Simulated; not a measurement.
# Au4C6, B3LYP: a self-consistent calculation at fixed positions

Program: an electronic-structure code (development build), plane waves with its own PAW datasets. The cell is a known structure type with other elements put in, at an estimated volume. It was generated, and needn't be a real material.

## Input

Lengths are in Å, energies in eV and positions fractional. Keys for the starting density, mixing and convergence are left out.

```yaml
crystal:
  lattice:
    - [5.118857, 0.0, 0.0]
    - [2.559428, -6.303187, 0.0]
    - [1.287415, 0.0, -3.872363]
  atoms:
    - { symbol: Au, position: [0.1086, 0.7828, 0.0] }
    - { symbol: Au, position: [0.8914, 0.2172, 0.0] }
    - { symbol: Au, position: [0.5, 0.5, 0.5] }
    - { symbol: Au, position: [0.0, 0.5, 0.5] }
    - { symbol: C, position: [0.6848, 0.0, 0.526] }
    - { symbol: C, position: [0.3152, 0.0, 0.474] }
    - { symbol: C, position: [0.5526, 0.2422, 0.8188] }
    - { symbol: C, position: [0.2052, 0.2422, 0.1812] }
    - { symbol: C, position: [0.4474, 0.7578, 0.1812] }
    - { symbol: C, position: [0.7948, 0.7578, 0.8188] }
kpoints:
  mp_grid: { grid: [3, 2, 3], shift: [0, 0, 0] }
magnetization:
  spin_polarized: false
scf:
  occupations: { method: fermi_dirac }
hamiltonian:
  pseudopotentials: { kind: paw }
  xc: b3lyp
basis:
  ecutwfc: 420
```

## Result

The hybrid ran on the mesh above. Its free energy and density were then corrected to a 4×3×5 mesh, by adding the change that a BLYP run showed between the two meshes.

- Free energy: -54146.5555 eV per cell, -5414.6556 eV per atom (its zero depends on the PAW datasets)
- Valence electrons: 100
- k-points at the start of the run: 10
- Spin: not polarised

Electrons near each atom are the smooth valence density's integral over a sphere (radii in Å: Au 1.40, C 1.06). The spheres may overlap, only waves up to 11 Å⁻¹ are summed, and the values aren't ionic charges.

| Atom | Electrons |
|---|---|
| Au 1 | 18.17 |
| Au 2 | 18.17 |
| Au 3 | 18.33 |
| Au 4 | 18.33 |
| C 5 | 3.32 |
| C 6 | 3.32 |
| C 7 | 3.68 |
| C 8 | 3.69 |
| C 9 | 3.68 |
| C 10 | 3.69 |

Long-wave Fourier components of the smooth valence density, as its integral over the cell times exp(-iG·r), in electrons:

| h k l | d, Å | Re | Im |
|---|---|---|---|
| 0 1 0 | 6.303 | -19.1 | 0.00 |
| 1 1 0 | 4.533 | 16.8 | 0.00 |
| 1 0 0 | 4.533 | 16.8 | 0.00 |
| 0 0 1 | 3.872 | -0.74 | 0.00 |
| 1 1 1 | 3.496 | 14.0 | 0.00 |
| 1 0 1 | 3.496 | 14.0 | 0.00 |
| 0 1 1 | 3.300 | 25.7 | 0.00 |
| 0 1 -1 | 3.300 | 25.7 | 0.00 |
| 1 2 0 | 3.178 | -10.2 | 0.00 |
| 1 -1 0 | 3.178 | -10.2 | 0.00 |
| 0 2 0 | 3.152 | -2.82 | 0.00 |
| 1 2 1 | 2.751 | -3.54 | 0.00 |
| 1 -1 1 | 2.751 | -3.55 | 0.00 |
| 1 0 -1 | 2.591 | 21.0 | 0.00 |

This state isn't known to be the ground state.
